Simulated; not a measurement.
# Pt4Sr2Cd8, a composed functional: a self-consistent calculation at fixed positions

Program: an electronic-structure code (development build), plane waves with its own PAW datasets. The cell is a slab in vacuum. It was generated, and needn't be a real material.

## Input

Lengths are in Å, energies in eV and positions fractional. Keys for the starting density, mixing and convergence are left out.

```yaml
crystal:
  lattice:
    - [8.303981, 0.0, 0.0]
    - [0.103534, -8.372921, 0.0]
    - [0.0, 0.0, 19.4759667]
  atoms:
    - { symbol: Pt, position: [0.270398, 0.284037, 0.43801794] }
    - { symbol: Pt, position: [0.802634, 0.17587, 0.55074765] }
    - { symbol: Pt, position: [0.745545, 0.746363, 0.44500959] }
    - { symbol: Pt, position: [0.20391, 0.789259, 0.56269103] }
    - { symbol: Sr, position: [0.994079, 0.986658, 0.47414585] }
    - { symbol: Sr, position: [0.508295, 0.502076, 0.55105735] }
    - { symbol: Cd, position: [0.411615, 0.849651, 0.46235945] }
    - { symbol: Cd, position: [0.317986, 0.064294, 0.56054363] }
    - { symbol: Cd, position: [0.56576, 0.161019, 0.44057998] }
    - { symbol: Cd, position: [0.650351, 0.899072, 0.54812504] }
    - { symbol: Cd, position: [0.089868, 0.322095, 0.56356467] }
    - { symbol: Cd, position: [0.14095, 0.591414, 0.44864917] }
    - { symbol: Cd, position: [0.918183, 0.680547, 0.55621384] }
    - { symbol: Cd, position: [0.829767, 0.44804, 0.43643533] }
kpoints:
  mp_grid: { grid: [2, 2, 1], shift: [0.5, 0.0, 0.0] }
magnetization:
  spin_polarized: false
scf:
  occupations: { method: fermi_dirac, width: 0.0845 }
  lower_state_search: "off"
hamiltonian:
  pseudopotentials: { kind: paw }
  xc: { exchange: rpw86, correlation: lyp }
efield:
  axis: 3
  dipole_correction: true
  amplitude: 0.066
basis:
  ecutwfc: 420
```

## Result

- Free energy: -123898.4931 eV per cell, -8849.8924 eV per atom (its zero depends on the PAW datasets)
- Energy extrapolated to zero smearing: -123898.4615 eV per cell
- Valence electrons: 252
- k-points at the start of the run: 2
- Spin: not polarised

Electrons near each atom are the smooth valence density's integral over a sphere (radii in Å: Pt 1.40, Sr 1.40, Cd 1.40). The spheres may overlap, only waves up to 11 Å⁻¹ are summed, and the values aren't ionic charges.

| Atom | Electrons |
|---|---|
| Pt 1 | 16.82 |
| Pt 2 | 16.93 |
| Pt 3 | 17.02 |
| Pt 4 | 17.04 |
| Sr 5 | 8.20 |
| Sr 6 | 7.93 |
| Cd 7 | 18.88 |
| Cd 8 | 18.87 |
| Cd 9 | 18.74 |
| Cd 10 | 18.98 |
| Cd 11 | 18.74 |
| Cd 12 | 18.76 |
| Cd 13 | 18.91 |
| Cd 14 | 18.74 |

Long-wave Fourier components of the smooth valence density, as its integral over the cell times exp(-iG·r), in electrons:

| h k l | d, Å | Re | Im |
|---|---|---|---|
| 0 0 1 | 19.476 | -234 | 3.01 |
| 0 0 2 | 9.738 | 184 | -5.10 |
| 0 1 0 | 8.373 | 11.5 | 9.87 |
| 1 0 0 | 8.303 | 9.00 | -2.44 |
| 0 1 1 | 7.692 | -14.9 | 1.76 |
| 0 1 -1 | 7.692 | -8.47 | -22.5 |
| 1 0 1 | 7.638 | -2.69 | 10.8 |
| 1 0 -1 | 7.638 | -13.0 | -7.21 |
| 0 0 3 | 6.492 | -114 | 5.69 |
| 0 1 2 | 6.349 | 17.4 | -10.1 |
| 0 1 -2 | 6.349 | 6.81 | 33.5 |
| 1 0 2 | 6.318 | -3.72 | -16.3 |
| 1 0 -2 | 6.318 | 13.1 | 16.0 |
| 1 1 0 | 5.933 | -52.6 | 2.25 |

This state isn't known to be the ground state.
